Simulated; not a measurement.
# F6I2Sn4, revPBE: a self-consistent calculation at fixed positions

Program: an electronic-structure code (development build), plane waves with its own PAW datasets. The cell matches entry 2106885 of the Crystallography Open Database, at 1.037 times its volume per atom.

## Input

Lengths are in Å, energies in eV and positions fractional. Keys for the starting density, mixing and convergence are left out.

```yaml
crystal:
  lattice:
    - [0.0, 4.423957, 0.0]
    - [6.832792, -2.211979, 0.0]
    - [0.0, 0.0, -9.453159]
  atoms:
    - { symbol: F, position: [0.2085, 0.417, 0.462] }
    - { symbol: F, position: [0.7915, 0.583, 0.962] }
    - { symbol: F, position: [0.2085, 0.417, 0.038] }
    - { symbol: F, position: [0.7915, 0.583, 0.538] }
    - { symbol: I, position: [0.0167, 0.0334, 0.75] }
    - { symbol: I, position: [0.9833, 0.9666, 0.25] }
    - { symbol: F, position: [0.2887, 0.5774, 0.75] }
    - { symbol: F, position: [0.7113, 0.4226, 0.25] }
    - { symbol: Sn, position: [0.362, 0.724, 0.5641] }
    - { symbol: Sn, position: [0.638, 0.276, 0.0641] }
    - { symbol: Sn, position: [0.362, 0.724, 0.9359] }
    - { symbol: Sn, position: [0.638, 0.276, 0.4359] }
kpoints:
  mp_grid: { grid: [4, 3, 2], shift: [0.5, 0.5, 0.0] }
magnetization:
  spin_polarized: false
scf:
  occupations: { method: cold, width: 0.057 }
  lower_state_search: "off"
hamiltonian:
  pseudopotentials: { kind: paw }
  xc: revpbe
basis:
  ecutwfc: 420
```

## Result

- Free energy: -44023.7948 eV per cell, -3668.6496 eV per atom (its zero depends on the PAW datasets)
- Energy extrapolated to zero smearing: -44023.7948 eV per cell
- Valence electrons: 132
- k-points at the start of the run: 12
- Spin: not polarised

Electrons near each atom are the smooth valence density's integral over a sphere (radii in Å: F 0.96, I 1.40, Sn 1.40). The spheres may overlap, only waves up to 11 Å⁻¹ are summed, and the values aren't ionic charges.

| Atom | Electrons |
|---|---|
| F 1 | 6.69 |
| F 2 | 6.69 |
| F 3 | 6.69 |
| F 4 | 6.69 |
| I 5 | 15.09 |
| I 6 | 15.09 |
| F 7 | 6.77 |
| F 8 | 6.77 |
| Sn 9 | 12.05 |
| Sn 10 | 12.05 |
| Sn 11 | 12.05 |
| Sn 12 | 12.05 |

Long-wave Fourier components of the smooth valence density, as the integral over the cell of the density times exp(-iG·r), in electrons:

| h k l | d, Å | Re | Im |
|---|---|---|---|
| 0 1 0 | 6.833 | -13.1 | 0.00 |
| 0 1 1 | 5.538 | -20.8 | 0.00 |
| 0 1 -1 | 5.538 | 20.8 | 0.00 |
| 0 0 2 | 4.727 | 12.6 | 0.00 |
| 1 0 0 | 4.209 | 2.72 | 0.00 |
| 1 -1 0 | 4.209 | 2.72 | 0.00 |
| 0 1 2 | 3.887 | -36.2 | 0.00 |
| 0 1 -2 | 3.887 | -36.2 | 0.00 |
| 1 0 1 | 3.845 | 20.1 | 0.00 |
| 1 0 -1 | 3.845 | -20.1 | 0.00 |
| 1 -1 1 | 3.845 | -20.1 | 0.00 |
| 1 -1 -1 | 3.845 | 20.1 | 0.00 |
| 0 2 0 | 3.416 | 5.05 | 0.00 |
| 0 2 1 | 3.213 | 26.7 | 0.00 |

This state isn't known to be the ground state.
